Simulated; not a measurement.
# TeV2Cl6, r2SCAN: a self-consistent calculation at fixed positions

Program: an electronic-structure code (development build), plane waves with its own PAW datasets. The cell is a known structure type with other elements put in, at an estimated volume. It was generated, and needn't be a real material.

## Input

Lengths are in Å, energies in eV and positions fractional. Keys for the starting density, mixing and convergence are left out.

```yaml
crystal:
  lattice:
    - [0.0, 4.73963, 4.73963]
    - [4.73963, 0.0, 4.73963]
    - [4.73963, 4.73963, 0.0]
  atoms:
    - { symbol: Te, position: [0.0, 0.0, 0.0] }
    - { symbol: V, position: [0.25, 0.25, 0.25] }
    - { symbol: V, position: [0.75, 0.75, 0.75] }
    - { symbol: Cl, position: [0.755, 0.245, 0.245] }
    - { symbol: Cl, position: [0.245, 0.755, 0.245] }
    - { symbol: Cl, position: [0.245, 0.755, 0.755] }
    - { symbol: Cl, position: [0.755, 0.245, 0.755] }
    - { symbol: Cl, position: [0.245, 0.245, 0.755] }
    - { symbol: Cl, position: [0.755, 0.755, 0.245] }
kpoints:
  mp_grid: { grid: [4, 4, 4], shift: [0.0, 0.0, 0.0] }
magnetization:
  spin_polarized: false
scf:
  occupations: { method: fermi_dirac }
  lower_state_search: "off"
hamiltonian:
  pseudopotentials: { kind: paw }
  xc: r2scan
basis:
  ecutwfc: 500
```

## Result

- Free energy: -19323.6093 eV per cell, -2147.0677 eV per atom (its zero depends on the PAW datasets)
- Energy extrapolated to zero smearing: -19323.2445 eV per cell
- Valence electrons: 84
- k-points at the start of the run: 8
- Spin: not polarised

Electrons near each atom are the smooth valence density's integral over a sphere (radii in Å: Te 1.40, V 1.40, Cl 1.28). The spheres may overlap, only waves up to 11 Å⁻¹ are summed, and the values aren't ionic charges.

| Atom | Electrons |
|---|---|
| Te 1 | 14.51 |
| V 2 | 11.49 |
| V 3 | 11.49 |
| Cl 4 | 6.31 |
| Cl 5 | 6.31 |
| Cl 6 | 6.31 |
| Cl 7 | 6.31 |
| Cl 8 | 6.31 |
| Cl 9 | 6.31 |

Long-wave Fourier components of the smooth valence density, as its integral over the cell times exp(-iG·r), in electrons:

| h k l | d, Å | Re | Im |
|---|---|---|---|
| 0 0 1 | 5.473 | 14.1 | 0.00 |
| 0 1 0 | 5.473 | 14.1 | 0.00 |
| 1 0 0 | 5.473 | 14.1 | 0.00 |
| 1 1 1 | 5.473 | 14.1 | 0.00 |
| 0 1 1 | 4.740 | 2.02 | 0.00 |
| 1 0 1 | 4.740 | 2.02 | 0.00 |
| 1 1 0 | 4.740 | 2.02 | 0.00 |
| 0 1 -1 | 3.351 | 19.9 | 0.00 |
| 1 0 -1 | 3.351 | 19.9 | 0.00 |
| 1 1 2 | 3.351 | 19.9 | 0.00 |
| 1 2 1 | 3.351 | 19.9 | 0.00 |
| 1 -1 0 | 3.351 | 19.9 | 0.00 |
| 2 1 1 | 3.351 | 19.9 | 0.00 |
| 0 1 2 | 2.858 | 8.64 | 0.00 |

This state isn't known to be the ground state.
